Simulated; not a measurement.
# LaAg5, r2SCAN: a self-consistent calculation at fixed positions

Program: an electronic-structure code (development build), plane waves with its own PAW datasets. The cell is a known structure type with other elements put in, then strained and with its atoms displaced. It was generated, and needn't be a real material.

## Input

Lengths are in Å, energies in eV and positions fractional. Keys for the starting density, mixing and convergence are left out.

```yaml
crystal:
  lattice:
    - [-0.101051, 3.810474, 3.925705]
    - [3.966622, -0.098475, 3.923129]
    - [3.894021, 3.735298, -0.025875]
  atoms:
    - { symbol: La, position: [0.041019, 0.03665, 0.973404] }
    - { symbol: Ag, position: [0.619912, 0.612625, 0.594739] }
    - { symbol: Ag, position: [0.176449, 0.629276, 0.564511] }
    - { symbol: Ag, position: [0.627324, 0.653343, 0.089508] }
    - { symbol: Ag, position: [0.617776, 0.146824, 0.621954] }
    - { symbol: Ag, position: [0.213748, 0.234333, 0.280416] }
kpoints:
  mp_grid: { grid: [4, 4, 4], shift: [0.0, 0.5, 0.0] }
magnetization:
  spin_polarized: false
scf:
  occupations: { method: methfessel_paxton, width: 0.0856 }
  lower_state_search: "off"
hamiltonian:
  pseudopotentials: { kind: paw }
  xc: r2scan
basis:
  ecutwfc: 500
```

## Result

- Free energy: -44284.4913 eV per cell, -7380.7486 eV per atom (its zero depends on the PAW datasets)
- Energy extrapolated to zero smearing: -44284.4918 eV per cell
- Valence electrons: 106
- k-points at the start of the run: 32
- Spin: not polarised

Electrons near each atom are the smooth valence density's integral over a sphere (radii in Å: La 1.40, Ag 1.40). The spheres may overlap, only waves up to 11 Å⁻¹ are summed, and the values aren't ionic charges.

| Atom | Electrons |
|---|---|
| La 1 | 8.21 |
| Ag 2 | 18.29 |
| Ag 3 | 18.30 |
| Ag 4 | 18.26 |
| Ag 5 | 18.28 |
| Ag 6 | 18.03 |

Long-wave Fourier components of the smooth valence density, as its integral over the cell times exp(-iG·r), in electrons:

| h k l | d, Å | Re | Im |
|---|---|---|---|
| 1 0 0 | 4.585 | -17.0 | 1.50 |
| 0 1 0 | 4.582 | -14.2 | 4.82 |
| 0 0 1 | 4.468 | -21.8 | 3.19 |
| 1 1 1 | 4.429 | -21.8 | -5.71 |
| 0 1 1 | 3.978 | 1.18 | 2.34 |
| 1 1 0 | 3.937 | -3.74 | -8.11 |
| 1 0 1 | 3.819 | -8.84 | -1.02 |
| 1 -1 0 | 2.818 | 16.0 | 4.20 |
| 1 0 -1 | 2.809 | 17.1 | 12.5 |
| 1 2 1 | 2.788 | 15.5 | -2.67 |
| 0 1 -1 | 2.750 | 14.4 | 2.54 |
| 2 1 1 | 2.733 | 14.9 | 1.84 |
| 1 1 2 | 2.696 | 15.5 | -5.51 |
| 1 -1 -1 | 2.421 | 14.6 | 20.6 |

This state isn't known to be the ground state.
